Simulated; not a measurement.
# Cd2Cl4, r2SCAN: a self-consistent calculation at fixed positions

Program: an electronic-structure code (development build), plane waves with its own PAW datasets. The cell is a known structure type with other elements put in, at an estimated volume, with no exact symmetry. It was generated, and needn't be a real material.

## Input

Lengths are in Å, energies in eV and positions fractional. Keys for the starting density, mixing and convergence are left out.

```yaml
crystal:
  lattice:
    - [5.92917332, 3.3998359, -0.01682619]
    - [-1.95304149, 3.35939272, -0.00328253]
    - [1.96615361, 1.12163862, 5.97600974]
  atoms:
    - { symbol: Cd, position: [0.980397, 0.963201, 0.016664] }
    - { symbol: Cd, position: [0.509285, 0.531311, 0.995701] }
    - { symbol: Cl, position: [0.243566, 0.511249, 0.739943] }
    - { symbol: Cl, position: [0.731873, 0.021929, 0.815588] }
    - { symbol: Cl, position: [0.230356, 0.939969, 0.255317] }
    - { symbol: Cl, position: [0.700422, 0.500821, 0.279415] }
kpoints:
  mp_grid: { grid: [3, 5, 3], shift: [0.5, 0.0, 0.5] }
magnetization:
  spin_polarized: false
scf:
  occupations: { method: fermi_dirac }
  lower_state_search: "off"
hamiltonian:
  pseudopotentials: { kind: paw }
  xc: r2scan
basis:
  ecutwfc: 500
```

## Result

- Free energy: -20878.0672 eV per cell, -3479.6779 eV per atom (its zero depends on the PAW datasets)
- Energy extrapolated to zero smearing: -20878.0672 eV per cell
- Valence electrons: 68
- k-points at the start of the run: 23
- Spin: not polarised

Electrons near each atom are the smooth valence density's integral over a sphere (radii in Å: Cd 1.40, Cl 1.28). The spheres may overlap, only waves up to 11 Å⁻¹ are summed, and the values aren't ionic charges.

| Atom | Electrons |
|---|---|
| Cd 1 | 18.50 |
| Cd 2 | 18.61 |
| Cl 3 | 6.17 |
| Cl 4 | 6.31 |
| Cl 5 | 6.19 |
| Cl 6 | 6.20 |

Long-wave Fourier components of the smooth valence density, as the integral over the cell of the density times exp(-iG·r), in electrons:

| h k l | d, Å | Re | Im |
|---|---|---|---|
| 1 0 0 | 6.397 | -1.66 | 2.87 |
| 0 0 1 | 5.982 | 35.8 | -1.85 |
| 1 0 1 | 5.424 | 0.28 | 3.34 |
| 0 1 0 | 3.886 | -0.50 | 8.01 |
| 1 0 -1 | 3.759 | -0.57 | 5.62 |
| 2 0 1 | 3.354 | 25.6 | 0.38 |
| 1 -1 0 | 3.329 | 27.1 | 0.60 |
| 1 1 0 | 3.314 | 30.4 | 2.01 |
| 0 1 -1 | 3.261 | 0.26 | 7.65 |
| 0 1 1 | 3.256 | 4.14 | 3.78 |
| 2 0 0 | 3.199 | 13.0 | -2.60 |
| 1 0 2 | 3.171 | -3.55 | -0.20 |
| 1 -1 1 | 3.167 | 12.4 | -0.13 |
| 1 1 1 | 3.150 | 12.7 | -0.40 |

This state isn't known to be the ground state.
